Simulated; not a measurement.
# K2TeCl6, a composed functional: a self-consistent calculation at fixed positions

Program: an electronic-structure code (development build), plane waves with its own PAW datasets. The cell is a known structure type with other elements put in, then strained and with its atoms displaced. It was generated, and needn't be a real material.

## Input

Lengths are in Å, energies in eV and positions fractional. Keys for the starting density, mixing and convergence are left out.

```yaml
crystal:
  lattice:
    - [0.105369, 5.034584, 4.859608]
    - [5.140361, -0.004098, 4.969075]
    - [5.105523, 5.109213, 0.030741]
  atoms:
    - { symbol: K, position: [0.231661, 0.2422, 0.267162] }
    - { symbol: K, position: [0.74884, 0.737862, 0.77316] }
    - { symbol: Te, position: [0.988847, 0.992795, 0.011962] }
    - { symbol: Cl, position: [0.749086, 0.239208, 0.24914] }
    - { symbol: Cl, position: [0.229907, 0.759819, 0.242604] }
    - { symbol: Cl, position: [0.251513, 0.748988, 0.755409] }
    - { symbol: Cl, position: [0.753113, 0.251887, 0.757792] }
    - { symbol: Cl, position: [0.249398, 0.250999, 0.745996] }
    - { symbol: Cl, position: [0.769444, 0.745504, 0.254437] }
kpoints:
  mp_grid: { grid: [3, 3, 3], shift: [0.5, 0.5, 0.0] }
magnetization:
  spin_polarized: false
scf:
  occupations: { method: fermi_dirac }
  lower_state_search: "off"
hamiltonian:
  pseudopotentials: { kind: paw }
  xc: { exchange: { rpw86: 0.71, b88: 0.29 }, correlation: lda }
basis:
  ecutwfc: 420
```

## Result

- Free energy: -16895.7655 eV per cell, -1877.3073 eV per atom (its zero depends on the PAW datasets)
- Energy extrapolated to zero smearing: -16895.7655 eV per cell
- Valence electrons: 76
- k-points at the start of the run: 14
- Spin: not polarised

Electrons near each atom are the smooth valence density's integral over a sphere (radii in Å: K 1.40, Te 1.40, Cl 1.28). The spheres may overlap, only waves up to 11 Å⁻¹ are summed, and the values aren't ionic charges.

| Atom | Electrons |
|---|---|
| K 1 | 7.78 |
| K 2 | 7.78 |
| Te 3 | 14.10 |
| Cl 4 | 6.27 |
| Cl 5 | 6.29 |
| Cl 6 | 6.24 |
| Cl 7 | 6.26 |
| Cl 8 | 6.25 |
| Cl 9 | 6.34 |

Long-wave Fourier components of the smooth valence density, as its integral over the cell times exp(-iG·r), in electrons:

| h k l | d, Å | Re | Im |
|---|---|---|---|
| 0 1 0 | 5.847 | 13.5 | 0.48 |
| 1 1 1 | 5.837 | 15.0 | 0.48 |
| 0 0 1 | 5.789 | 13.9 | -0.86 |
| 1 0 0 | 5.676 | 15.4 | 0.86 |
| 1 0 1 | 5.073 | 9.94 | -0.57 |
| 0 1 1 | 5.068 | 9.85 | -0.05 |
| 1 1 0 | 4.897 | 9.69 | 0.82 |
| 1 1 2 | 3.611 | 13.2 | -2.49 |
| 1 2 1 | 3.573 | 13.2 | 1.24 |
| 1 -1 0 | 3.560 | 13.2 | -0.80 |
| 0 1 -1 | 3.552 | 12.9 | 4.07 |
| 2 1 1 | 3.495 | 13.2 | 2.31 |
| 1 0 -1 | 3.473 | 12.7 | 4.46 |
| 1 2 2 | 3.079 | 10.7 | -0.03 |

This state isn't known to be the ground state.
